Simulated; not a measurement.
# Mg2Cl2S2, a composed functional: a self-consistent calculation at fixed positions

Program: an electronic-structure code (development build), plane waves with its own PAW datasets. The cell is a known structure type with other elements put in, at an estimated volume. It was generated, and needn't be a real material.

## Input

Lengths are in Å, energies in eV and positions fractional. Keys for the starting density, mixing and convergence are left out.

```yaml
crystal:
  lattice:
    - [4.02604, 0.0, 0.0]
    - [0.0, 4.02604, 0.0]
    - [0.0, 0.0, 7.078319]
  atoms:
    - { symbol: Mg, position: [0.25, 0.25, 0.2303] }
    - { symbol: Mg, position: [0.75, 0.75, 0.7697] }
    - { symbol: Cl, position: [0.75, 0.25, 0.0] }
    - { symbol: Cl, position: [0.25, 0.75, 0.0] }
    - { symbol: S, position: [0.25, 0.25, 0.6478] }
    - { symbol: S, position: [0.75, 0.75, 0.3522] }
kpoints:
  mp_grid: { grid: [5, 5, 3], shift: [0.5, 0.5, 0.0] }
magnetization:
  spin_polarized: false
scf:
  occupations: { method: fermi_dirac }
  lower_state_search: "off"
hamiltonian:
  pseudopotentials: { kind: paw }
  xc: { exchange: r2scan, correlation: pbe }
basis:
  ecutwfc: 500
```

## Result

- Free energy: -7836.0301 eV per cell, -1306.0050 eV per atom (its zero depends on the PAW datasets)
- Energy extrapolated to zero smearing: -7835.9192 eV per cell
- Valence electrons: 46
- k-points at the start of the run: 12
- Spin: not polarised

Electrons near each atom are the smooth valence density's integral over a sphere (radii in Å: Mg 1.40, Cl 1.28, S 1.32). The spheres may overlap, only waves up to 11 Å⁻¹ are summed, and the values aren't ionic charges.

| Atom | Electrons |
|---|---|
| Mg 1 | 8.70 |
| Mg 2 | 8.70 |
| Cl 3 | 6.39 |
| Cl 4 | 6.39 |
| S 5 | 5.08 |
| S 6 | 5.08 |

Long-wave Fourier components of the smooth valence density, as its integral over the cell times exp(-iG·r), in electrons:

| h k l | d, Å | Re | Im |
|---|---|---|---|
| 0 0 1 | 7.078 | 8.37 | 0.00 |
| 0 0 2 | 3.539 | -7.63 | 0.00 |
| 0 1 1 | 3.500 | -9.49 | 0.00 |
| 0 1 -1 | 3.500 | 9.49 | 0.00 |
| 1 0 1 | 3.500 | -9.49 | 0.00 |
| 1 0 -1 | 3.500 | 9.49 | 0.00 |
| 1 1 0 | 2.847 | -11.7 | 0.00 |
| 1 -1 0 | 2.847 | 11.7 | 0.00 |
| 0 1 2 | 2.658 | -7.27 | 0.00 |
| 0 1 -2 | 2.658 | 7.27 | 0.00 |
| 1 0 2 | 2.658 | -7.27 | 0.00 |
| 1 0 -2 | 2.658 | 7.27 | 0.00 |
| 1 1 1 | 2.641 | 6.45 | 0.00 |
| 1 1 -1 | 2.641 | 6.45 | 0.00 |

This state isn't known to be the ground state.
